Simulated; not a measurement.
# Mo2InO8Rb, a composed functional: a self-consistent calculation at fixed positions

Program: an electronic-structure code (development build), plane waves with its own PAW datasets. The cell is strained, with displaced atoms. It was generated, and needn't be a real material.

## Input

Lengths are in Å, energies in eV and positions fractional. Keys for the starting density, mixing and convergence are left out.

```yaml
crystal:
  lattice:
    - [5.919488, 0.040631, 0.041877]
    - [-2.924557, 5.160446, 0.085656]
    - [0.054878, 0.161299, 7.837091]
  atoms:
    - { symbol: Mo, position: [0.345275, 0.673571, 0.236938] }
    - { symbol: Mo, position: [0.670277, 0.337016, 0.752494] }
    - { symbol: In, position: [0.009584, 0.015435, 0.990998] }
    - { symbol: O, position: [0.343606, 0.679016, 0.486978] }
    - { symbol: O, position: [0.661881, 0.354876, 0.497235] }
    - { symbol: Rb, position: [0.978478, 0.000231, 0.499046] }
    - { symbol: O, position: [0.164904, 0.309019, 0.180264] }
    - { symbol: O, position: [0.714864, 0.870834, 0.165652] }
    - { symbol: O, position: [0.179353, 0.857195, 0.169084] }
    - { symbol: O, position: [0.319941, 0.168846, 0.81544] }
    - { symbol: O, position: [0.824624, 0.706162, 0.826405] }
    - { symbol: O, position: [0.846995, 0.136423, 0.844071] }
kpoints:
  mp_grid: { grid: [4, 4, 3], shift: [0.5, 0.5, 0.0] }
magnetization:
  spin_polarized: false
scf:
  occupations: { method: fermi_dirac, width: 0.0334 }
  lower_state_search: "off"
hamiltonian:
  pseudopotentials: { kind: paw }
  xc: { exchange: r2scan, correlation: pbe }
basis:
  ecutwfc: 500
```

## Result

- Free energy: -23369.8672 eV per cell, -1947.4889 eV per atom (its zero depends on the PAW datasets)
- Energy extrapolated to zero smearing: -23369.8672 eV per cell
- Valence electrons: 98
- k-points at the start of the run: 24
- Spin: not polarised

Electrons near each atom are the smooth valence density's integral over a sphere (radii in Å: Mo 1.40, In 1.40, O 0.95, Rb 1.40). The spheres may overlap, only waves up to 11 Å⁻¹ are summed, and the values aren't ionic charges.

| Atom | Electrons |
|---|---|
| Mo 1 | 12.86 |
| Mo 2 | 12.62 |
| In 3 | 12.02 |
| O 4 | 5.50 |
| O 5 | 5.46 |
| Rb 6 | 7.47 |
| O 7 | 5.64 |
| O 8 | 5.68 |
| O 9 | 5.69 |
| O 10 | 5.70 |
| O 11 | 5.61 |
| O 12 | 5.73 |

Long-wave Fourier components of the smooth valence density, as its integral over the cell times exp(-iG·r), in electrons:

| h k l | d, Å | Re | Im |
|---|---|---|---|
| 0 0 1 | 7.832 | 9.81 | -0.04 |
| 0 1 0 | 5.177 | 10.6 | -0.50 |
| 1 0 0 | 5.168 | 6.88 | 1.10 |
| 1 -1 0 | 5.109 | 11.6 | 2.20 |
| 0 1 1 | 4.403 | 36.6 | -0.97 |
| 1 0 1 | 4.379 | -12.0 | -0.15 |
| 1 -1 -1 | 4.296 | -11.9 | -0.50 |
| 1 -1 1 | 4.263 | 35.2 | 3.94 |
| 1 0 -1 | 4.251 | 36.3 | -1.59 |
| 0 1 -1 | 4.240 | -9.22 | -0.61 |
| 0 0 2 | 3.916 | -10.6 | 0.79 |
| 0 1 2 | 3.187 | 17.2 | 0.76 |
| 1 0 2 | 3.171 | 5.13 | 2.53 |
| 1 -1 -2 | 3.121 | 5.66 | -0.82 |

This state isn't known to be the ground state.
